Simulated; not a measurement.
# Eu3Ga4Ni4, PBE: a self-consistent calculation at fixed positions

Program: an electronic-structure code (development build), plane waves with its own PAW datasets. The cell is strained, with displaced atoms. It was generated, and needn't be a real material.

## Input

Lengths are in Å, energies in eV and positions fractional. Keys for the starting density, mixing and convergence are left out.

```yaml
crystal:
  lattice:
    - [-3.736492, 3.634518, 3.723269]
    - [3.736784, -3.707249, 3.796292]
    - [3.778173, 3.74893, -3.796]
  atoms:
    - { symbol: Eu, position: [0.014141, 0.502505, 0.498419] }
    - { symbol: Eu, position: [0.514172, 0.021359, 0.510464] }
    - { symbol: Eu, position: [0.509596, 0.49279, 0.019472] }
    - { symbol: Ga, position: [0.577867, 0.60267, 0.60297] }
    - { symbol: Ga, position: [0.427515, 0.01142, 0.009238] }
    - { symbol: Ga, position: [0.988449, 0.013427, 0.412019] }
    - { symbol: Ga, position: [0.991318, 0.40845, 0.972661] }
    - { symbol: Ni, position: [0.250507, 0.241952, 0.260228] }
    - { symbol: Ni, position: [0.757998, 0.015595, 0.004332] }
    - { symbol: Ni, position: [0.005254, 0.008283, 0.757005] }
    - { symbol: Ni, position: [0.985208, 0.756495, 0.984896] }
kpoints:
  mp_grid: { grid: [4, 4, 4], shift: [0.0, 0.5, 0.5] }
magnetization:
  spin_polarized: false
scf:
  occupations: { method: fermi_dirac }
  lower_state_search: "off"
hamiltonian:
  pseudopotentials: { kind: paw }
  xc: pbe
basis:
  ecutwfc: 420
```

## Result

- Free energy: -64775.8010 eV per cell, -5888.7092 eV per atom (its zero depends on the PAW datasets)
- Energy extrapolated to zero smearing: -64774.4993 eV per cell
- Valence electrons: 175
- k-points at the start of the run: 32
- Spin: not polarised

Electrons near each atom are the smooth valence density's integral over a sphere (radii in Å: Eu 1.40, Ga 1.40, Ni 1.38). The spheres may overlap, only waves up to 11 Å⁻¹ are summed, and the values aren't ionic charges.

| Atom | Electrons |
|---|---|
| Eu 1 | 14.78 |
| Eu 2 | 14.80 |
| Eu 3 | 14.78 |
| Ga 4 | 12.22 |
| Ga 5 | 12.31 |
| Ga 6 | 12.22 |
| Ga 7 | 12.19 |
| Ni 8 | 17.73 |
| Ni 9 | 17.87 |
| Ni 10 | 17.74 |
| Ni 11 | 17.72 |

Long-wave Fourier components of the smooth valence density, as its integral over the cell times exp(-iG·r), in electrons:

| h k l | d, Å | Re | Im |
|---|---|---|---|
| 0 1 -1 | 5.320 | 24.3 | 1.04 |
| 0 1 0 | 5.316 | 24.3 | -5.84 |
| 1 0 -1 | 5.314 | 22.2 | 1.28 |
| 0 0 1 | 5.296 | 22.3 | 2.40 |
| 1 -1 0 | 5.237 | 23.1 | 1.98 |
| 1 0 0 | 5.217 | 22.1 | 3.58 |
| 1 1 -1 | 3.759 | 1.58 | -0.54 |
| 1 -1 -1 | 3.757 | 1.62 | -2.03 |
| 1 -1 1 | 3.691 | 0.16 | -6.00 |
| 1 1 -2 | 3.086 | -11.0 | 20.4 |
| 1 0 -2 | 3.080 | -12.3 | 0.00 |
| 0 2 -1 | 3.074 | -8.46 | -4.42 |
| 0 1 -2 | 3.063 | -12.5 | 7.65 |
| 0 1 1 | 3.061 | -12.5 | 8.22 |

This state isn't known to be the ground state.
